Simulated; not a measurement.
# LaNi3B, a composed functional: a self-consistent calculation at fixed positions

Program: an electronic-structure code (development build), plane waves with its own PAW datasets. The cell is disordered. It was generated, and needn't be a real material.

## Input

Lengths are in Å, energies in eV and positions fractional. Keys for the starting density, mixing and convergence are left out.

```yaml
crystal:
  lattice:
    - [4.621655, -0.114776, 0.393527]
    - [0.829479, 4.134078, -0.782994]
    - [0.108704, -0.486284, 3.917834]
  atoms:
    - { symbol: La, position: [0.956772, 0.328159, 0.69038] }
    - { symbol: Ni, position: [0.965039, 0.93133, 0.05591] }
    - { symbol: Ni, position: [0.262241, 0.570927, 0.23006] }
    - { symbol: Ni, position: [0.666327, 0.740624, 0.390683] }
    - { symbol: B, position: [0.519551, 0.189359, 0.330328] }
kpoints:
  mp_grid: { grid: [4, 5, 5], shift: [0.0, 0.5, 0.0] }
magnetization:
  spin_polarized: false
scf:
  occupations: { method: fermi_dirac }
  lower_state_search: "off"
hamiltonian:
  pseudopotentials: { kind: paw }
  xc: { exchange: { slater: 0.89, rpw86: 0.11 }, correlation: pbe }
basis:
  ecutwfc: 420
```

## Result

- Free energy: -23458.8975 eV per cell, -4691.7795 eV per atom (its zero depends on the PAW datasets)
- Energy extrapolated to zero smearing: -23458.8379 eV per cell
- Valence electrons: 68
- k-points at the start of the run: 51
- Spin: not polarised

Electrons near each atom are the smooth valence density's integral over a sphere (radii in Å: La 1.40, Ni 1.38, B 1.15). The spheres may overlap, only waves up to 11 Å⁻¹ are summed, and the values aren't ionic charges.

| Atom | Electrons |
|---|---|
| La 1 | 8.63 |
| Ni 2 | 18.15 |
| Ni 3 | 17.98 |
| Ni 4 | 17.99 |
| B 5 | 2.60 |

Long-wave Fourier components of the smooth valence density, as its integral over the cell times exp(-iG·r), in electrons:

| h k l | d, Å | Re | Im |
|---|---|---|---|
| 1 0 0 | 4.519 | 10.7 | 3.42 |
| 0 1 0 | 4.018 | -2.94 | 21.1 |
| 0 0 1 | 3.720 | 1.45 | -25.7 |
| 1 1 0 | 3.348 | 5.09 | 9.99 |
| 0 1 -1 | 3.303 | -8.03 | -8.65 |
| 1 0 1 | 3.145 | 11.1 | -2.78 |
| 1 -1 0 | 2.746 | 16.7 | 16.8 |
| 1 1 -1 | 2.682 | 5.91 | 18.2 |
| 1 0 -1 | 2.660 | 21.1 | -12.2 |
| 1 -1 1 | 2.652 | 15.0 | -14.5 |
| 0 1 1 | 2.379 | 25.3 | 3.34 |
| 1 1 1 | 2.332 | 28.4 | 10.2 |
| 2 0 0 | 2.259 | -4.17 | -2.24 |
| 2 1 0 | 2.160 | 26.4 | -5.02 |

This state isn't known to be the ground state.
